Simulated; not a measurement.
# Li8Ca4, a composed functional: a self-consistent calculation at fixed positions

Program: an electronic-structure code (development build), plane waves with its own PAW datasets. The cell is strained, with displaced atoms. It was generated, and needn't be a real material.

## Input

Lengths are in Å, energies in eV and positions fractional. Keys for the starting density, mixing and convergence are left out.

```yaml
crystal:
  lattice:
    - [6.377926, -0.038417, 0.098046]
    - [-3.222233, 5.509935, 0.046304]
    - [0.159848, 0.179458, 9.906001]
  atoms:
    - { symbol: Li, position: [0.174866, 0.324901, 0.253834] }
    - { symbol: Li, position: [0.820698, 0.176945, 0.753417] }
    - { symbol: Li, position: [0.647909, 0.823961, 0.253077] }
    - { symbol: Li, position: [0.803864, 0.652075, 0.751765] }
    - { symbol: Li, position: [0.167154, 0.817497, 0.239794] }
    - { symbol: Li, position: [0.327298, 0.159793, 0.74276] }
    - { symbol: Ca, position: [0.330097, 0.664481, 0.064447] }
    - { symbol: Ca, position: [0.692401, 0.345405, 0.558278] }
    - { symbol: Ca, position: [0.322693, 0.643887, 0.448593] }
    - { symbol: Ca, position: [0.663025, 0.321175, 0.94428] }
    - { symbol: Li, position: [0.02039, 0.018947, 0.991252] }
    - { symbol: Li, position: [0.004062, 0.003718, 0.500818] }
kpoints:
  mp_grid: { grid: [4, 4, 2], shift: [0.5, 0.5, 0.0] }
magnetization:
  spin_polarized: false
scf:
  occupations: { method: fermi_dirac, width: 0.0594 }
  lower_state_search: "off"
hamiltonian:
  pseudopotentials: { kind: paw }
  xc: { exchange: { b88: 0.25, rpw86: 0.75 }, correlation: pbe }
basis:
  ecutwfc: 420
```

## Result

- Free energy: -8969.2860 eV per cell, -747.4405 eV per atom (its zero depends on the PAW datasets)
- Energy extrapolated to zero smearing: -8969.2205 eV per cell
- Valence electrons: 64
- k-points at the start of the run: 16
- Spin: not polarised

Electrons near each atom are the smooth valence density's integral over a sphere (radii in Å: Li 1.40, Ca 1.40). The spheres may overlap, only waves up to 11 Å⁻¹ are summed, and the values aren't ionic charges.

| Atom | Electrons |
|---|---|
| Li 1 | 2.62 |
| Li 2 | 2.65 |
| Li 3 | 2.62 |
| Li 4 | 2.62 |
| Li 5 | 2.62 |
| Li 6 | 2.59 |
| Ca 7 | 8.46 |
| Ca 8 | 8.45 |
| Ca 9 | 8.43 |
| Ca 10 | 8.44 |
| Li 11 | 2.47 |
| Li 12 | 2.48 |

Long-wave Fourier components of the smooth valence density, as its integral over the cell times exp(-iG·r), in electrons:

| h k l | d, Å | Re | Im |
|---|---|---|---|
| 0 0 1 | 9.898 | -0.20 | 0.08 |
| 1 -1 0 | 5.544 | -9.34 | 0.81 |
| 0 1 0 | 5.488 | -10.1 | -1.05 |
| 1 0 0 | 5.482 | -7.85 | -0.26 |
| 0 0 2 | 4.949 | 12.9 | -1.03 |
| 1 0 1 | 4.890 | -15.3 | -0.18 |
| 0 1 1 | 4.874 | 15.2 | 0.24 |
| 1 -1 1 | 4.857 | 12.9 | -1.03 |
| 1 -1 -1 | 4.817 | -13.8 | -0.48 |
| 0 1 -1 | 4.728 | -11.4 | -0.72 |
| 1 0 -1 | 4.706 | 12.6 | -0.58 |
| 1 0 2 | 3.759 | -6.37 | -0.04 |
| 0 1 2 | 3.742 | -6.38 | -0.19 |
| 1 -1 2 | 3.710 | -7.54 | 1.59 |

This state isn't known to be the ground state.
